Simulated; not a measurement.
# As2La2Be2, r2SCAN: a self-consistent calculation at fixed positions

Program: an electronic-structure code (development build), plane waves with its own PAW datasets. The cell is a known structure type with other elements put in, at an estimated volume. It was generated, and needn't be a real material.

## Input

Lengths are in Å, energies in eV and positions fractional. Keys for the starting density, mixing and convergence are left out.

```yaml
crystal:
  lattice:
    - [4.306297, 0.0, 0.0]
    - [0.0, 4.306297, 0.0]
    - [0.0, 0.0, 7.143467]
  atoms:
    - { symbol: As, position: [0.0, 0.5, 0.7783] }
    - { symbol: As, position: [0.5, 0.0, 0.2217] }
    - { symbol: La, position: [0.0, 0.5, 0.353] }
    - { symbol: La, position: [0.5, 0.0, 0.647] }
    - { symbol: Be, position: [0.0, 0.0, 0.0] }
    - { symbol: Be, position: [0.5, 0.5, 0.0] }
kpoints:
  mp_grid: { grid: [4, 4, 3], shift: [0.0, 0.0, 0.0] }
magnetization:
  spin_polarized: false
scf:
  occupations: { method: fermi_dirac }
  lower_state_search: "off"
hamiltonian:
  pseudopotentials: { kind: paw }
  xc: r2scan
basis:
  ecutwfc: 500
```

## Result

- Free energy: -22447.9225 eV per cell, -3741.3204 eV per atom (its zero depends on the PAW datasets)
- Energy extrapolated to zero smearing: -22447.8663 eV per cell
- Valence electrons: 56
- k-points at the start of the run: 12
- Spin: not polarised

Electrons near each atom are the smooth valence density's integral over a sphere (radii in Å: As 1.40, La 1.40, Be 1.31). The spheres may overlap, only waves up to 11 Å⁻¹ are summed, and the values aren't ionic charges.

| Atom | Electrons |
|---|---|
| As 1 | 14.10 |
| As 2 | 14.10 |
| La 3 | 8.26 |
| La 4 | 8.26 |
| Be 5 | 1.42 |
| Be 6 | 1.42 |

Long-wave Fourier components of the smooth valence density, as its integral over the cell times exp(-iG·r), in electrons:

| h k l | d, Å | Re | Im |
|---|---|---|---|
| 0 0 1 | 7.144 | -2.83 | 0.00 |
| 0 1 1 | 3.688 | 0.00 | -13.8 |
| 0 1 -1 | 3.688 | 0.00 | 13.8 |
| 1 0 1 | 3.688 | 0.00 | 13.8 |
| 1 0 -1 | 3.688 | 0.00 | -13.8 |
| 0 0 2 | 3.572 | -22.3 | 0.00 |
| 1 1 0 | 3.045 | -27.3 | 0.00 |
| 1 -1 0 | 3.045 | -27.3 | 0.00 |
| 1 1 1 | 2.801 | 1.48 | 0.00 |
| 1 1 -1 | 2.801 | 1.48 | 0.00 |
| 1 -1 1 | 2.801 | 1.48 | 0.00 |
| 1 -1 -1 | 2.801 | 1.48 | 0.00 |
| 0 1 2 | 2.749 | 0.00 | -13.1 |
| 0 1 -2 | 2.749 | 0.00 | 13.1 |

This state isn't known to be the ground state.
